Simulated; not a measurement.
# SrMnO3, HSE06: a self-consistent calculation at fixed positions

Program: an electronic-structure code (development build), plane waves with its own PAW datasets. The cell is a known structure type with other elements put in, at an estimated volume. It was generated, and needn't be a real material.

## Input

Lengths are in Å, energies in eV and positions fractional. Keys for the starting density, mixing and convergence are left out.

```yaml
crystal:
  lattice:
    - [3.82192089, 0.0, 0.0]
    - [0.0, 3.82192089, 0.0]
    - [0.0, 0.0, 3.82192089]
  atoms:
    - { symbol: Sr, position: [0.0, 0.0, 0.0] }
    - { symbol: Mn, position: [0.5, 0.5, 0.5], spin: 4.5 }
    - { symbol: O, position: [0.5, 0.0, 0.5] }
    - { symbol: O, position: [0.0, 0.5, 0.5] }
    - { symbol: O, position: [0.5, 0.5, 0.0] }
kpoints:
  mp_grid: { grid: [3, 3, 3], shift: [0, 0, 0] }
magnetization:
  spin_polarized: true
scf:
  occupations: { method: fermi_dirac }
hamiltonian:
  pseudopotentials: { kind: paw }
  xc: hse06
basis:
  ecutwfc: 420
```

## Result

The hybrid ran on the mesh above. Its free energy and density were then corrected to a 5×5×5 mesh, by adding the change that a PBE run showed between the two meshes.

- Free energy: -9149.9705 eV per cell, -1829.9941 eV per atom (its zero depends on the PAW datasets)
- Valence electrons: 43
- k-points at the start of the run: 4
- Spin: collinear
- Total spin moment of the cell: about 3.0 μB

Electrons near each atom are the smooth valence density's integral over a sphere (radii in Å: Sr 1.40, Mn 1.40, O 0.95). The spheres may overlap, only waves up to 11 Å⁻¹ are summed, and the values aren't ionic charges. The spin moments are the program's own, from other spheres that don't overlap.

| Atom | Electrons | Spin moment, μB |
|---|---|---|
| Sr 1 | 8.07 | 0.00 |
| Mn 2 | 15.58 | 2.48 |
| O 3 | 5.76 | 0.08 |
| O 4 | 5.76 | 0.08 |
| O 5 | 5.76 | 0.08 |

Long-wave Fourier components of the smooth valence density, as its integral over the cell times exp(-iG·r), in electrons:

| h k l | d, Å | Re | Im |
|---|---|---|---|
| 0 0 1 | 3.822 | -10.6 | 0.00 |
| 0 1 0 | 3.822 | -10.6 | 0.00 |
| 1 0 0 | 3.822 | -10.6 | 0.00 |
| 0 1 1 | 2.703 | 9.25 | 0.00 |
| 0 1 -1 | 2.703 | 9.25 | 0.00 |
| 1 0 1 | 2.703 | 9.25 | 0.00 |
| 1 0 -1 | 2.703 | 9.25 | 0.00 |
| 1 1 0 | 2.703 | 9.25 | 0.00 |
| 1 -1 0 | 2.703 | 9.25 | 0.00 |
| 1 1 1 | 2.207 | 5.14 | 0.00 |
| 1 1 -1 | 2.207 | 5.14 | 0.00 |
| 1 -1 1 | 2.207 | 5.14 | 0.00 |
| 1 -1 -1 | 2.207 | 5.14 | 0.00 |
| 0 0 2 | 1.911 | 17.5 | 0.00 |

This state isn't known to be the ground state.
